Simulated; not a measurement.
# NaPb3, HSE06: a self-consistent calculation at fixed positions

Program: an electronic-structure code (development build), plane waves with its own PAW datasets. The cell is strained, with displaced atoms. It was generated, and needn't be a real material.

## Input

Lengths are in Å, energies in eV and positions fractional. Keys for the starting density, mixing and convergence are left out.

```yaml
crystal:
  lattice:
    - [4.872237, 0.019927, 0.021768]
    - [0.019927, 4.868268, 0.011127]
    - [0.021768, 0.011127, 4.918989]
  atoms:
    - { symbol: Na, position: [0.019918, 0.018499, 0.010899] }
    - { symbol: Pb, position: [0.029911, 0.502384, 0.504257] }
    - { symbol: Pb, position: [0.494786, 0.008978, 0.483418] }
    - { symbol: Pb, position: [0.510358, 0.50185, 0.006804] }
kpoints:
  mp_grid: { grid: [2, 2, 2], shift: [0, 0, 0] }
magnetization:
  spin_polarized: false
scf:
  occupations: { method: fermi_dirac }
hamiltonian:
  pseudopotentials: { kind: paw }
  xc: hse06
basis:
  ecutwfc: 420
```

## Result

The hybrid ran on the mesh above. Its free energy and density were then corrected to a 4×4×4 mesh, by adding the change that a PBE run showed between the two meshes.

- Free energy: -37216.9748 eV per cell, -9304.2437 eV per atom (its zero depends on the PAW datasets)
- Valence electrons: 51
- k-points at the start of the run: 8
- Spin: not polarised

Electrons near each atom are the smooth valence density's integral over a sphere (radii in Å: Na 1.40, Pb 1.40). The spheres may overlap, only waves up to 11 Å⁻¹ are summed, and the values aren't ionic charges.

| Atom | Electrons |
|---|---|
| Na 1 | 8.28 |
| Pb 2 | 11.98 |
| Pb 3 | 11.98 |
| Pb 4 | 11.97 |

Long-wave Fourier components of the smooth valence density, as the integral over the cell of the density times exp(-iG·r), in electrons:

| h k l | d, Å | Re | Im |
|---|---|---|---|
| 0 0 1 | 4.919 | -2.97 | -1.83 |
| 1 0 0 | 4.872 | -3.25 | -2.64 |
| 0 1 0 | 4.868 | -3.01 | -1.22 |
| 1 0 1 | 3.477 | -1.57 | 2.58 |
| 0 1 1 | 3.468 | -1.64 | -1.60 |
| 1 1 0 | 3.458 | -1.62 | -0.41 |
| 0 1 -1 | 3.452 | -1.40 | 0.86 |
| 1 0 -1 | 3.446 | -1.49 | 0.55 |
| 1 -1 0 | 3.430 | -1.40 | 0.18 |
| 1 1 1 | 2.841 | 27.0 | -3.85 |
| 1 -1 1 | 2.817 | 27.0 | -1.22 |
| 1 1 -1 | 2.816 | 27.1 | -3.46 |
| 1 -1 -1 | 2.809 | 27.2 | -0.80 |
| 0 0 2 | 2.459 | 23.5 | -0.44 |

This state isn't known to be the ground state.
